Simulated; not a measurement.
# Ga2Ni4, a composed functional: a self-consistent calculation at fixed positions

Program: an electronic-structure code (development build), plane waves with its own PAW datasets. The cell is a known structure type with other elements put in, at an estimated volume. It was generated, and needn't be a real material.

## Input

Lengths are in Å, energies in eV and positions fractional. Keys for the starting density, mixing and convergence are left out.

```yaml
crystal:
  lattice:
    - [3.139525, 0.0, 0.0]
    - [0.0, 4.287126, 0.0]
    - [0.0, 0.0, 5.093438]
  atoms:
    - { symbol: Ga, position: [0.0, 0.0, 0.0] }
    - { symbol: Ga, position: [0.5, 0.5, 0.5] }
    - { symbol: Ni, position: [0.0, 0.22, 0.36] }
    - { symbol: Ni, position: [0.5, 0.28, 0.86] }
    - { symbol: Ni, position: [0.0, 0.78, 0.64] }
    - { symbol: Ni, position: [0.5, 0.72, 0.14] }
kpoints:
  mp_grid: { grid: [4, 3, 2], shift: [0, 0, 0] }
magnetization:
  spin_polarized: false
scf:
  occupations: { method: fermi_dirac }
hamiltonian:
  pseudopotentials: { kind: paw }
  xc: { preset: r2scan0, exx: 0.122 }
basis:
  ecutwfc: 500
```

## Result

The hybrid ran on the mesh above. Its free energy and density were then corrected to a 6×4×4 mesh, by adding the change that an r2SCAN run showed between the two meshes.

- Free energy: -30949.8195 eV per cell, -5158.3032 eV per atom (its zero depends on the PAW datasets)
- Valence electrons: 98
- k-points at the start of the run: 12
- Spin: not polarised

Electrons near each atom are the smooth valence density's integral over a sphere (radii in Å: Ga 1.40, Ni 1.38). The spheres may overlap, only waves up to 11 Å⁻¹ are summed, and the values aren't ionic charges.

| Atom | Electrons |
|---|---|
| Ga 1 | 13.88 |
| Ga 2 | 13.88 |
| Ni 3 | 18.34 |
| Ni 4 | 18.34 |
| Ni 5 | 18.34 |
| Ni 6 | 18.34 |

Long-wave Fourier components of the smooth valence density, as its integral over the cell times exp(-iG·r), in electrons:

| h k l | d, Å | Re | Im |
|---|---|---|---|
| 0 1 1 | 3.280 | 12.3 | 0.00 |
| 0 1 -1 | 3.280 | 12.3 | 0.00 |
| 1 0 1 | 2.673 | -15.8 | 0.00 |
| 1 0 -1 | 2.673 | -15.8 | 0.00 |
| 0 0 2 | 2.547 | 7.09 | 0.00 |
| 1 1 0 | 2.533 | 25.7 | 0.00 |
| 1 -1 0 | 2.533 | 25.7 | 0.00 |
| 1 1 1 | 2.268 | -35.2 | 0.00 |
| 1 1 -1 | 2.268 | 35.2 | 0.00 |
| 1 -1 1 | 2.268 | 35.2 | 0.00 |
| 1 -1 -1 | 2.268 | -35.2 | 0.00 |
| 0 1 2 | 2.189 | 43.7 | 0.00 |
| 0 1 -2 | 2.189 | -43.7 | 0.00 |
| 0 2 0 | 2.144 | -26.8 | 0.00 |

This state isn't known to be the ground state.
